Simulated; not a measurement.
# Ag2SnBaS4, PBE: a self-consistent calculation at fixed positions

Program: an electronic-structure code (development build), plane waves with its own PAW datasets. The cell is a crystal's, with a point defect. It was generated, and needn't be a real material.

## Input

Lengths are in Å, energies in eV and positions fractional. Keys for the starting density, mixing and convergence are left out.

```yaml
crystal:
  lattice:
    - [-3.706823, 4.216473, 3.568577]
    - [3.535481, -4.175078, 3.341387]
    - [3.526642, 4.016873, -3.519554]
  atoms:
    - { symbol: Ag, position: [0.002905, 0.01009, 0.004711] }
    - { symbol: Sn, position: [0.495696, 0.000207, 0.510489] }
    - { symbol: Ag, position: [0.202101, 0.500456, 0.709362] }
    - { symbol: Ba, position: [0.811019, 0.507706, 0.300401] }
    - { symbol: S, position: [0.535636, 0.393405, 0.514307] }
    - { symbol: S, position: [0.868012, 0.003084, 0.468028] }
    - { symbol: S, position: [0.466327, 0.991816, 0.864199] }
    - { symbol: S, position: [0.12787, 0.594578, 0.13115] }
kpoints:
  mp_grid: { grid: [4, 4, 4], shift: [0.0, 0.0, 0.5] }
magnetization:
  spin_polarized: false
scf:
  occupations: { method: fermi_dirac }
  lower_state_search: "off"
hamiltonian:
  pseudopotentials: { kind: paw }
  xc: pbe
basis:
  ecutwfc: 420
```

## Result

- Free energy: -30764.8054 eV per cell, -3845.6007 eV per atom (its zero depends on the PAW datasets)
- Energy extrapolated to zero smearing: -30764.7975 eV per cell
- Valence electrons: 86
- k-points at the start of the run: 32
- Spin: not polarised

Electrons near each atom are the smooth valence density's integral over a sphere (radii in Å: Ag 1.40, Sn 1.40, Ba 1.40, S 1.32). The spheres may overlap, only waves up to 11 Å⁻¹ are summed, and the values aren't ionic charges.

| Atom | Electrons |
|---|---|
| Ag 1 | 17.70 |
| Sn 2 | 12.40 |
| Ag 3 | 18.05 |
| Ba 4 | 7.69 |
| S 5 | 5.40 |
| S 6 | 5.33 |
| S 7 | 5.44 |
| S 8 | 5.45 |

Long-wave Fourier components of the smooth valence density, as the integral over the cell of the density times exp(-iG·r), in electrons:

| h k l | d, Å | Re | Im |
|---|---|---|---|
| 1 -1 0 | 5.473 | -5.32 | 9.77 |
| 1 0 0 | 5.315 | 9.85 | -9.88 |
| 0 1 -1 | 5.262 | 8.68 | 7.91 |
| 0 0 1 | 5.241 | -4.08 | 9.26 |
| 1 0 -1 | 5.060 | 6.22 | 0.44 |
| 0 1 0 | 4.815 | 6.13 | -0.80 |
| 1 -1 1 | 4.114 | -0.28 | -4.82 |
| 1 -1 -1 | 3.525 | 31.2 | 3.09 |
| 1 1 -1 | 3.452 | 29.9 | 0.26 |
| 2 -1 0 | 3.254 | 35.5 | 15.2 |
| 1 -2 1 | 3.163 | 35.1 | -3.56 |
| 0 1 -2 | 3.132 | 34.8 | -12.0 |
| 1 0 1 | 3.093 | 34.6 | -5.06 |
| 2 -1 -1 | 3.032 | 11.2 | -14.9 |

This state isn't known to be the ground state.
